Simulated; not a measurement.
# BaSnAg2S4, B3LYP: a self-consistent calculation at fixed positions

Program: an electronic-structure code (development build), plane waves with its own PAW datasets. The cell is strained, with displaced atoms. It was generated, and needn't be a real material. It carries a charge of +1 e.

## Input

Lengths are in Å, energies in eV and positions fractional. Keys for the starting density, mixing and convergence are left out.

```yaml
crystal:
  lattice:
    - [-3.403094, 3.977716, 3.503197]
    - [3.654931, -3.856852, 3.62193]
    - [3.449879, 3.897931, -3.360062]
  atoms:
    - { symbol: Ba, position: [0.008513, 0.979766, 0.995202] }
    - { symbol: Sn, position: [0.516669, 0.014469, 0.490188] }
    - { symbol: Ag, position: [0.231202, 0.530729, 0.718377] }
    - { symbol: Ag, position: [0.814336, 0.509018, 0.319347] }
    - { symbol: S, position: [0.523801, 0.403167, 0.5192] }
    - { symbol: S, position: [0.869959, 0.992723, 0.459793] }
    - { symbol: S, position: [0.458667, 0.988705, 0.870824] }
    - { symbol: S, position: [0.14935, 0.610643, 0.153224] }
kpoints:
  mp_grid: { grid: [2, 2, 2], shift: [0, 0, 0] }
magnetization:
  spin_polarized: false
scf:
  occupations: { method: fermi_dirac }
hamiltonian:
  pseudopotentials: { kind: paw }
  xc: b3lyp
total_charge: 1
basis:
  ecutwfc: 420
```

## Result

The hybrid ran on the mesh above. Its free energy and density were then corrected to a 4×4×4 mesh, by adding the change that a BLYP run showed between the two meshes.

- Free energy: -30853.4036 eV per cell, -3856.6755 eV per atom (its zero depends on the PAW datasets)
- Valence electrons: 85
- k-points at the start of the run: 8
- Spin: not polarised

Electrons near each atom are the smooth valence density's integral over a sphere (radii in Å: Ba 1.40, Sn 1.40, Ag 1.40, S 1.32). The spheres may overlap, only waves up to 11 Å⁻¹ are summed, and the values aren't ionic charges.

| Atom | Electrons |
|---|---|
| Ba 1 | 7.30 |
| Sn 2 | 12.30 |
| Ag 3 | 17.92 |
| Ag 4 | 17.95 |
| S 5 | 5.32 |
| S 6 | 5.32 |
| S 7 | 5.28 |
| S 8 | 5.28 |

Long-wave Fourier components of the smooth valence density, as the integral over the cell of the density times exp(-iG·r), in electrons:

| h k l | d, Å | Re | Im |
|---|---|---|---|
| 1 0 0 | 5.368 | 0.72 | -1.27 |
| 0 0 1 | 5.295 | -17.9 | -0.35 |
| 1 -1 0 | 5.243 | -17.6 | -0.55 |
| 0 1 0 | 5.210 | -12.8 | 4.76 |
| 0 1 -1 | 5.187 | 5.66 | 1.92 |
| 1 0 -1 | 4.849 | -13.7 | -1.62 |
| 1 -1 1 | 3.936 | -16.2 | 2.90 |
| 1 1 -1 | 3.554 | 29.6 | -6.39 |
| 1 -1 -1 | 3.545 | 30.5 | 1.28 |
| 1 0 1 | 3.191 | 32.6 | -14.8 |
| 1 -2 1 | 3.093 | 30.5 | -8.72 |
| 2 -1 0 | 3.081 | 32.4 | 3.47 |
| 1 1 0 | 3.062 | -7.42 | 8.44 |
| 0 1 1 | 3.045 | 3.16 | 4.69 |

This state isn't known to be the ground state.
